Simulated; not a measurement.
# Mn2N2, LDA: a self-consistent calculation at fixed positions

Program: an electronic-structure code (development build), plane waves with its own PAW datasets. The cell is a known structure type with other elements put in, at an estimated volume. It was generated, and needn't be a real material.

## Input

Lengths are in Å, energies in eV and positions fractional. Keys for the starting density, mixing and convergence are left out.

```yaml
crystal:
  lattice:
    - [2.987117, 0.0, 0.0]
    - [-1.493558, 2.586922, 0.0]
    - [0.0, 0.0, 4.864856]
  atoms:
    - { symbol: Mn, position: [0.6667, 0.3333, 0.5912], spin: 2.5, spin_axis: [-0.5497, 0.71382, 0.43394] }
    - { symbol: Mn, position: [0.3334, 0.6667, 0.0912], spin: 2.5, spin_axis: [0.99812, 0.05963, 0.01405] }
    - { symbol: "N", position: [0.6667, 0.3333, 0.9688] }
    - { symbol: "N", position: [0.3334, 0.6667, 0.4688] }
kpoints:
  mp_grid: { grid: [7, 7, 4], shift: [0.0, 0.0, 0.5] }
magnetization:
  noncollinear: true
  spin_orbit: false
scf:
  occupations: { method: fermi_dirac, width: 0.132 }
hamiltonian:
  pseudopotentials: { kind: paw }
  xc: lda
basis:
  ecutwfc: 420
```

## Result

The moments were held by a constraint that the input above leaves out: spin_locking {"lock_directions": true}.

- Free energy: -8431.8232 eV per cell, -2107.9558 eV per atom (its zero depends on the PAW datasets)
- Energy extrapolated to zero smearing: -8431.6972 eV per cell
- Valence electrons: 40
- k-points at the start of the run: 32
- Spin: spinor wavefunctions, with every site's spin moment under 0.01 μB

Electrons near each atom are the smooth valence density's integral over a sphere (radii in Å: Mn 1.40, N 1.02). The spheres may overlap, only waves up to 11 Å⁻¹ are summed, and the values aren't ionic charges.

| Atom | Electrons |
|---|---|
| Mn 1 | 16.10 |
| Mn 2 | 16.10 |
| N 3 | 5.19 |
| N 4 | 5.19 |

Long-wave Fourier components of the smooth valence density, as its integral over the cell times exp(-iG·r), in electrons:

| h k l | d, Å | Re | Im |
|---|---|---|---|
| 0 1 0 | 2.587 | -12.3 | 0.00 |
| 1 0 0 | 2.587 | -12.4 | 0.00 |
| 1 -1 0 | 2.587 | -12.4 | 0.00 |
| 0 0 2 | 2.432 | 12.5 | -14.2 |
| 0 1 1 | 2.284 | 8.86 | 8.06 |
| 0 1 -1 | 2.284 | -8.86 | 8.06 |
| 1 0 1 | 2.284 | -8.86 | -8.05 |
| 1 0 -1 | 2.284 | 8.85 | -8.06 |
| 1 -1 1 | 2.284 | 8.86 | 8.05 |
| 1 -1 -1 | 2.284 | -8.85 | 8.06 |
| 0 1 2 | 1.772 | -4.16 | 5.39 |
| 0 1 -2 | 1.772 | -4.16 | -5.39 |
| 1 0 2 | 1.772 | -4.16 | 5.39 |
| 1 0 -2 | 1.772 | -4.16 | -5.39 |
